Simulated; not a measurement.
# Au2Ag2Te4, a composed functional: a self-consistent calculation at fixed positions

Program: an electronic-structure code (development build), plane waves with its own PAW datasets. The cell is strained, with displaced atoms. It was generated, and needn't be a real material.

## Input

Lengths are in Å, energies in eV and positions fractional. Keys for the starting density, mixing and convergence are left out.

```yaml
crystal:
  lattice:
    - [4.998239, -0.144652, -0.062693]
    - [-0.12475, 4.49023, 0.122627]
    - [-0.08593, 0.20623, 7.417093]
  atoms:
    - { symbol: Au, position: [0.979668, 0.992041, 0.007487] }
    - { symbol: Au, position: [0.008899, 0.961248, 0.496667] }
    - { symbol: Ag, position: [0.522391, 0.479712, 0.020824] }
    - { symbol: Ag, position: [0.442108, 0.469995, 0.505914] }
    - { symbol: Te, position: [0.60515, 0.034309, 0.271415] }
    - { symbol: Te, position: [0.414301, 0.049595, 0.730529] }
    - { symbol: Te, position: [0.139673, 0.455318, 0.274554] }
    - { symbol: Te, position: [0.92223, 0.514074, 0.767234] }
kpoints:
  mp_grid: { grid: [2, 3, 2], shift: [0, 0, 0] }
magnetization:
  spin_polarized: false
scf:
  occupations: { method: fermi_dirac, width: 0.0476 }
hamiltonian:
  pseudopotentials: { kind: paw }
  xc: { exchange: pbe, correlation: pbe, exx: { coeff: 0.362 } }
basis:
  ecutwfc: 420
```

## Result

The hybrid ran on the mesh above. Its free energy and density were then corrected to a 4×4×3 mesh, by adding the change that a PBE run showed between the two meshes.

- Free energy: -69423.3131 eV per cell, -8677.9141 eV per atom (its zero depends on the PAW datasets)
- Valence electrons: 140
- k-points at the start of the run: 8
- Spin: not polarised

Electrons near each atom are the smooth valence density's integral over a sphere (radii in Å: Au 1.40, Ag 1.40, Te 1.40). The spheres may overlap, only waves up to 11 Å⁻¹ are summed, and the values aren't ionic charges.

| Atom | Electrons |
|---|---|
| Au 1 | 17.84 |
| Au 2 | 18.04 |
| Ag 3 | 18.14 |
| Ag 4 | 18.57 |
| Te 5 | 14.21 |
| Te 6 | 14.23 |
| Te 7 | 14.38 |
| Te 8 | 14.13 |

Long-wave Fourier components of the smooth valence density, as its integral over the cell times exp(-iG·r), in electrons:

| h k l | d, Å | Re | Im |
|---|---|---|---|
| 0 0 1 | 7.407 | -4.46 | -2.70 |
| 1 0 0 | 4.991 | -1.36 | -4.90 |
| 0 1 0 | 4.480 | -1.40 | -9.17 |
| 1 0 -1 | 4.182 | 2.35 | 9.45 |
| 1 0 1 | 4.098 | 0.83 | 14.3 |
| 0 1 1 | 3.929 | -5.10 | -0.73 |
| 0 1 -1 | 3.745 | 1.05 | -0.17 |
| 0 0 2 | 3.704 | 13.2 | 0.44 |
| 1 -1 0 | 3.430 | 23.1 | -3.58 |
| 1 1 0 | 3.245 | 15.7 | 18.6 |
| 1 -1 -1 | 3.182 | -23.3 | 1.13 |
| 1 -1 1 | 3.048 | 26.1 | -6.57 |
| 1 0 -2 | 3.006 | 1.75 | -7.34 |
| 1 1 1 | 3.000 | 21.9 | -15.0 |

This state isn't known to be the ground state.
